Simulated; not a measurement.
# Ba2Te8Al4, r2SCAN: a self-consistent calculation at fixed positions

Program: an electronic-structure code (development build), plane waves with its own PAW datasets. The cell is a slab in vacuum. It was generated, and needn't be a real material.

## Input

Lengths are in Å, energies in eV and positions fractional. Keys for the starting density, mixing and convergence are left out.

```yaml
crystal:
  lattice:
    - [6.745092, 0.0, 0.0]
    - [0.025126, -11.962292, 0.0]
    - [0.0, 0.0, 15.646352]
  atoms:
    - { symbol: Ba, position: [0.011681, 0.925684, 0.260602] }
    - { symbol: Ba, position: [0.045695, 0.397186, 0.251955] }
    - { symbol: Te, position: [0.744583, 0.000999, 0.075589] }
    - { symbol: Te, position: [0.755133, 0.675404, 0.21435] }
    - { symbol: Te, position: [0.738926, 0.333579, 0.068533] }
    - { symbol: Te, position: [0.771636, 0.163839, 0.334076] }
    - { symbol: Te, position: [0.273152, 0.186251, 0.194661] }
    - { symbol: Te, position: [0.228307, 0.512379, 0.059975] }
    - { symbol: Te, position: [0.263601, 0.663767, 0.321005] }
    - { symbol: Te, position: [0.218781, 0.817248, 0.071602] }
    - { symbol: Al, position: [0.001401, 0.165354, 0.085897] }
    - { symbol: Al, position: [0.98765, 0.661018, 0.063521] }
    - { symbol: Al, position: [0.506487, 0.162325, 0.073026] }
    - { symbol: Al, position: [0.51363, 0.673912, 0.062158] }
kpoints:
  mp_grid: { grid: [3, 2, 1], shift: [0.5, 0.0, 0.0] }
magnetization:
  spin_polarized: false
scf:
  occupations: { method: fermi_dirac }
  lower_state_search: "off"
hamiltonian:
  pseudopotentials: { kind: paw }
  xc: r2scan
basis:
  ecutwfc: 500
```

## Result

- Free energy: -70053.9189 eV per cell, -5003.8513 eV per atom (its zero depends on the PAW datasets)
- Energy extrapolated to zero smearing: -70053.7669 eV per cell
- Valence electrons: 160
- k-points at the start of the run: 4
- Spin: not polarised

Electrons near each atom are the smooth valence density's integral over a sphere (radii in Å: Ba 1.40, Te 1.40, Al 1.40). The spheres may overlap, only waves up to 11 Å⁻¹ are summed, and the values aren't ionic charges.

| Atom | Electrons |
|---|---|
| Ba 1 | 7.31 |
| Ba 2 | 7.33 |
| Te 3 | 14.21 |
| Te 4 | 14.04 |
| Te 5 | 14.16 |
| Te 6 | 14.04 |
| Te 7 | 14.29 |
| Te 8 | 14.25 |
| Te 9 | 13.97 |
| Te 10 | 14.26 |
| Al 11 | 1.95 |
| Al 12 | 2.12 |
| Al 13 | 2.09 |
| Al 14 | 1.78 |

Long-wave Fourier components of the smooth valence density, as its integral over the cell times exp(-iG·r), in electrons:

| h k l | d, Å | Re | Im |
|---|---|---|---|
| 0 0 1 | 15.646 | 60.1 | -108 |
| 0 1 0 | 11.962 | -1.41 | 0.09 |
| 0 1 1 | 9.503 | -2.67 | 0.34 |
| 0 1 -1 | 9.503 | -2.26 | 1.43 |
| 0 0 2 | 7.823 | -13.6 | -41.7 |
| 1 0 0 | 6.745 | 17.2 | -1.71 |
| 0 1 2 | 6.547 | -2.43 | -1.04 |
| 0 1 -2 | 6.547 | -0.62 | 0.21 |
| 1 0 1 | 6.194 | 0.24 | -17.1 |
| 1 0 -1 | 6.194 | 2.57 | 12.4 |
| 0 2 0 | 5.981 | -16.8 | -19.6 |
| 1 1 0 | 5.881 | 23.8 | 20.7 |
| 1 -1 0 | 5.870 | -22.6 | 16.7 |
| 0 2 1 | 5.587 | -15.3 | 36.6 |

This state isn't known to be the ground state.
